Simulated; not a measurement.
# Fe2Cl2O2, PBE +U: a self-consistent calculation at fixed positions

Program: an electronic-structure code (development build), plane waves with its own PAW datasets. The cell is a crystal's, with a point defect. It was generated, and needn't be a real material. It carries a charge of -1 e.

## Input

Lengths are in Å, energies in eV and positions fractional. Keys for the starting density, mixing and convergence are left out.

```yaml
crystal:
  lattice:
    - [3.775479, -0.014495, -0.000854]
    - [-0.030729, 7.981501, -0.007443]
    - [-0.000752, -0.003089, 3.336588]
  atoms:
    - { symbol: Fe, position: [0.977215, 0.090933, 0.493592], spin: 4.0 }
    - { symbol: Cl, position: [0.488618, 0.901578, 0.996247] }
    - { symbol: O, position: [0.992137, 0.918534, 0.005422] }
    - { symbol: O, position: [0.534019, 0.065521, 0.477288] }
    - { symbol: Cl, position: [0.013029, 0.309092, 0.022817] }
    - { symbol: Fe, position: [0.503394, 0.693896, 0.504514], spin: 4.0 }
kpoints:
  mp_grid: { grid: [5, 3, 5], shift: [0.5, 0.0, 0.0] }
magnetization:
  spin_polarized: true
scf:
  occupations: { method: fermi_dirac, width: 0.0484 }
hamiltonian:
  pseudopotentials: { kind: paw }
  xc: pbe
  hubbard:
    projectors: all-electron-ortho-atomic
    sites: [{ species: Fe, l: d, u_eff: 1.28 }]
total_charge: -1
basis:
  ecutwfc: 420
```

## Result

- Free energy: -12238.8124 eV per cell, -2039.8021 eV per atom (its zero depends on the PAW datasets)
- Energy extrapolated to zero smearing: -12238.8036 eV per cell
- Valence electrons: 59
- k-points at the start of the run: 38
- Spin: collinear
- Total spin moment of the cell: about 0.0 μB

Electrons near each atom are the smooth valence density's integral over a sphere (radii in Å: Fe 1.40, Cl 1.28, O 0.95). The spheres may overlap, only waves up to 11 Å⁻¹ are summed, and the values aren't ionic charges. The spin moments are the program's own, from other spheres that don't overlap.

| Atom | Electrons | Spin moment, μB |
|---|---|---|
| Fe 1 | 16.38 | 2.43 |
| Cl 2 | 6.72 | -0.04 |
| O 3 | 5.68 | 0.03 |
| O 4 | 5.80 | 0.15 |
| Cl 5 | 6.31 | 0.04 |
| Fe 6 | 15.22 | -2.82 |

Long-wave Fourier components of the smooth valence density, as the integral over the cell of the density times exp(-iG·r), in electrons:

| h k l | d, Å | Re | Im |
|---|---|---|---|
| 0 1 0 | 7.981 | 20.6 | 4.20 |
| 0 2 0 | 3.991 | -0.65 | -11.9 |
| 1 0 0 | 3.775 | 0.01 | 2.73 |
| 1 -1 0 | 3.423 | 8.46 | 22.4 |
| 1 1 0 | 3.403 | 10.2 | -17.4 |
| 0 0 1 | 3.337 | -16.1 | -1.46 |
| 0 1 -1 | 3.080 | -3.14 | -1.00 |
| 0 1 1 | 3.076 | -5.73 | -2.91 |
| 1 -2 0 | 2.753 | 6.55 | -1.74 |
| 1 2 0 | 2.732 | 11.4 | 4.33 |
| 0 3 0 | 2.660 | 11.1 | -11.7 |
| 0 2 -1 | 2.562 | 2.15 | 27.1 |
| 0 2 1 | 2.557 | 1.55 | 25.9 |
| 1 0 -1 | 2.501 | 7.61 | -1.98 |

This state isn't known to be the ground state.
